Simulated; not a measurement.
# KF, PBE0: a self-consistent calculation at fixed positions

Program: an electronic-structure code (development build), plane waves with its own PAW datasets. The cell is strained, with displaced atoms. It was generated, and needn't be a real material.

## Input

Lengths are in Å, energies in eV and positions fractional. Keys for the starting density, mixing and convergence are left out.

```yaml
crystal:
  lattice:
    - [-0.011046, 2.731208, 2.72838]
    - [2.726947, -0.00441, 2.721745]
    - [2.737858, 2.735483, -0.015321]
  atoms:
    - { symbol: K, position: [0.00511, 0.976371, 0.01758] }
    - { symbol: F, position: [0.474088, 0.517294, 0.583532] }
kpoints:
  mp_grid: { grid: [3, 3, 3], shift: [0, 0, 0] }
magnetization:
  spin_polarized: false
scf:
  occupations: { method: fermi_dirac, width: 0.0123 }
hamiltonian:
  pseudopotentials: { kind: paw }
  xc: pbe0
basis:
  ecutwfc: 420
```

## Result

The hybrid ran on the mesh above. Its free energy and density were then corrected to a 6×6×6 mesh, by adding the change that a PBE run showed between the two meshes.

- Free energy: -2349.7659 eV per cell, -1174.8829 eV per atom (its zero depends on the PAW datasets)
- Valence electrons: 16
- k-points at the start of the run: 14
- Spin: not polarised

Electrons near each atom are the smooth valence density's integral over a sphere (radii in Å: K 1.40, F 0.96). The spheres may overlap, only waves up to 11 Å⁻¹ are summed, and the values aren't ionic charges.

| Atom | Electrons |
|---|---|
| K 1 | 7.86 |
| F 2 | 6.72 |

Long-wave Fourier components of the smooth valence density, as its integral over the cell times exp(-iG·r), in electrons:

| h k l | d, Å | Re | Im |
|---|---|---|---|
| 0 0 1 | 3.170 | 0.29 | 2.31 |
| 1 0 0 | 3.164 | -0.39 | -1.10 |
| 0 1 0 | 3.154 | -0.49 | 1.41 |
| 1 1 1 | 3.147 | 0.16 | 2.64 |
| 0 1 1 | 2.738 | 8.94 | -2.99 |
| 1 0 1 | 2.736 | 9.58 | -2.55 |
| 1 1 0 | 2.733 | 9.92 | 0.83 |
| 1 0 -1 | 1.942 | 5.73 | 2.67 |
| 0 1 -1 | 1.936 | 6.17 | 2.26 |
| 1 -1 0 | 1.935 | 6.40 | 0.54 |
| 1 1 2 | 1.935 | 4.82 | -3.51 |
| 2 1 1 | 1.930 | 6.37 | -1.23 |
| 1 2 1 | 1.926 | 5.88 | -1.68 |
| 0 1 2 | 1.655 | 0.66 | 2.68 |

This state isn't known to be the ground state.
